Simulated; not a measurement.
# Na4Se3, r2SCAN: a self-consistent calculation at fixed positions

Program: an electronic-structure code (development build), plane waves with its own PAW datasets. The cell is a known structure type with other elements put in, at an estimated volume. It was generated, and needn't be a real material.

## Input

Lengths are in Å, energies in eV and positions fractional. Keys for the starting density, mixing and convergence are left out.

```yaml
crystal:
  lattice:
    - [5.506467, 0.0, 0.0]
    - [0.0, 5.506467, 0.0]
    - [0.0, 0.0, 5.506467]
  atoms:
    - { symbol: Na, position: [0.0, 0.0, 0.0] }
    - { symbol: Na, position: [0.0, 0.5, 0.5] }
    - { symbol: Na, position: [0.5, 0.0, 0.5] }
    - { symbol: Na, position: [0.5, 0.5, 0.0] }
    - { symbol: Se, position: [0.5, 0.0, 0.0] }
    - { symbol: Se, position: [0.0, 0.5, 0.0] }
    - { symbol: Se, position: [0.0, 0.0, 0.5] }
kpoints:
  mp_grid: { grid: [3, 3, 3], shift: [0.0, 0.0, 0.0] }
magnetization:
  spin_polarized: false
scf:
  occupations: { method: cold, width: 0.1632 }
  lower_state_search: "off"
hamiltonian:
  pseudopotentials: { kind: paw }
  xc: r2scan
basis:
  ecutwfc: 500
```

## Result

- Free energy: -22393.7514 eV per cell, -3199.1073 eV per atom (its zero depends on the PAW datasets)
- Energy extrapolated to zero smearing: -22393.7359 eV per cell
- Valence electrons: 84
- k-points at the start of the run: 4
- Spin: not polarised

Electrons near each atom are the smooth valence density's integral over a sphere (radii in Å: Na 1.40, Se 1.40). The spheres may overlap, only waves up to 11 Å⁻¹ are summed, and the values aren't ionic charges.

| Atom | Electrons |
|---|---|
| Na 1 | 8.47 |
| Na 2 | 8.37 |
| Na 3 | 8.37 |
| Na 4 | 8.37 |
| Se 5 | 15.01 |
| Se 6 | 15.01 |
| Se 7 | 15.01 |

Long-wave Fourier components of the smooth valence density, as its integral over the cell times exp(-iG·r), in electrons:

| h k l | d, Å | Re | Im |
|---|---|---|---|
| 0 0 1 | 5.506 | 14.4 | 0.00 |
| 0 1 0 | 5.506 | 14.4 | 0.00 |
| 1 0 0 | 5.506 | 14.4 | 0.00 |
| 0 1 1 | 3.894 | -12.8 | 0.00 |
| 0 1 -1 | 3.894 | -12.8 | 0.00 |
| 1 0 1 | 3.894 | -12.8 | 0.00 |
| 1 0 -1 | 3.894 | -12.8 | 0.00 |
| 1 1 0 | 3.894 | -12.8 | 0.00 |
| 1 -1 0 | 3.894 | -12.8 | 0.00 |
| 1 1 1 | 3.179 | -6.69 | 0.00 |
| 1 1 -1 | 3.179 | -6.69 | 0.00 |
| 1 -1 1 | 3.179 | -6.69 | 0.00 |
| 1 -1 -1 | 3.179 | -6.69 | 0.00 |
| 0 0 2 | 2.753 | 56.4 | 0.00 |

This state isn't known to be the ground state.
